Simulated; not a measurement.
# LaBi2P4I, r2SCAN: a self-consistent calculation at fixed positions

Program: an electronic-structure code (development build), plane waves with its own PAW datasets. The cell is a known structure type with other elements put in, then strained and with its atoms displaced. It was generated, and needn't be a real material.

## Input

Lengths are in Å, energies in eV and positions fractional. Keys for the starting density, mixing and convergence are left out.

```yaml
crystal:
  lattice:
    - [4.3517, -0.010137, 0.029741]
    - [-0.010137, 4.34872, 0.000565]
    - [0.071778, 0.001365, 10.460206]
  atoms:
    - { symbol: La, position: [0.96128, 0.011107, 0.99042] }
    - { symbol: Bi, position: [0.513308, 0.544523, 0.744894] }
    - { symbol: Bi, position: [0.510819, 0.539965, 0.28039] }
    - { symbol: P, position: [0.536089, 0.05419, 0.832454] }
    - { symbol: P, position: [0.033121, 0.471423, 0.825929] }
    - { symbol: P, position: [0.491276, 0.094846, 0.134443] }
    - { symbol: P, position: [0.99371, 0.529398, 0.156077] }
    - { symbol: I, position: [0.911689, 0.0356, 0.490514] }
kpoints:
  mp_grid: { grid: [4, 4, 2], shift: [0.0, 0.0, 0.5] }
magnetization:
  spin_polarized: false
scf:
  occupations: { method: fermi_dirac }
  lower_state_search: "off"
hamiltonian:
  pseudopotentials: { kind: paw }
  xc: r2scan
basis:
  ecutwfc: 500
```

## Result

- Free energy: -41646.2778 eV per cell, -5205.7847 eV per atom (its zero depends on the PAW datasets)
- Energy extrapolated to zero smearing: -41646.2115 eV per cell
- Valence electrons: 78
- k-points at the start of the run: 16
- Spin: not polarised

Electrons near each atom are the smooth valence density's integral over a sphere (radii in Å: La 1.40, Bi 1.40, P 1.39, I 1.40). The spheres may overlap, only waves up to 11 Å⁻¹ are summed, and the values aren't ionic charges.

| Atom | Electrons |
|---|---|
| La 1 | 8.66 |
| Bi 2 | 13.31 |
| Bi 3 | 12.91 |
| P 4 | 5.04 |
| P 5 | 4.99 |
| P 6 | 4.69 |
| P 7 | 4.68 |
| I 8 | 15.07 |

Long-wave Fourier components of the smooth valence density, as its integral over the cell times exp(-iG·r), in electrons:

| h k l | d, Å | Re | Im |
|---|---|---|---|
| 0 0 1 | 10.460 | 0.63 | 0.71 |
| 0 0 2 | 5.230 | -6.63 | 5.34 |
| 1 0 0 | 4.351 | -3.59 | 10.1 |
| 0 1 0 | 4.349 | -1.77 | -0.61 |
| 1 0 1 | 4.037 | -2.79 | -5.90 |
| 0 1 1 | 4.016 | -3.82 | 0.18 |
| 0 1 -1 | 4.015 | -3.99 | 0.31 |
| 1 0 -1 | 3.998 | -2.93 | -4.59 |
| 0 0 3 | 3.486 | -9.43 | -4.70 |
| 1 0 2 | 3.368 | 29.1 | 4.74 |
| 0 1 2 | 3.344 | 32.3 | -7.13 |
| 0 1 -2 | 3.343 | 32.7 | -6.07 |
| 1 0 -2 | 3.323 | 30.9 | 6.58 |
| 1 -1 0 | 3.083 | 20.1 | 10.6 |

This state isn't known to be the ground state.
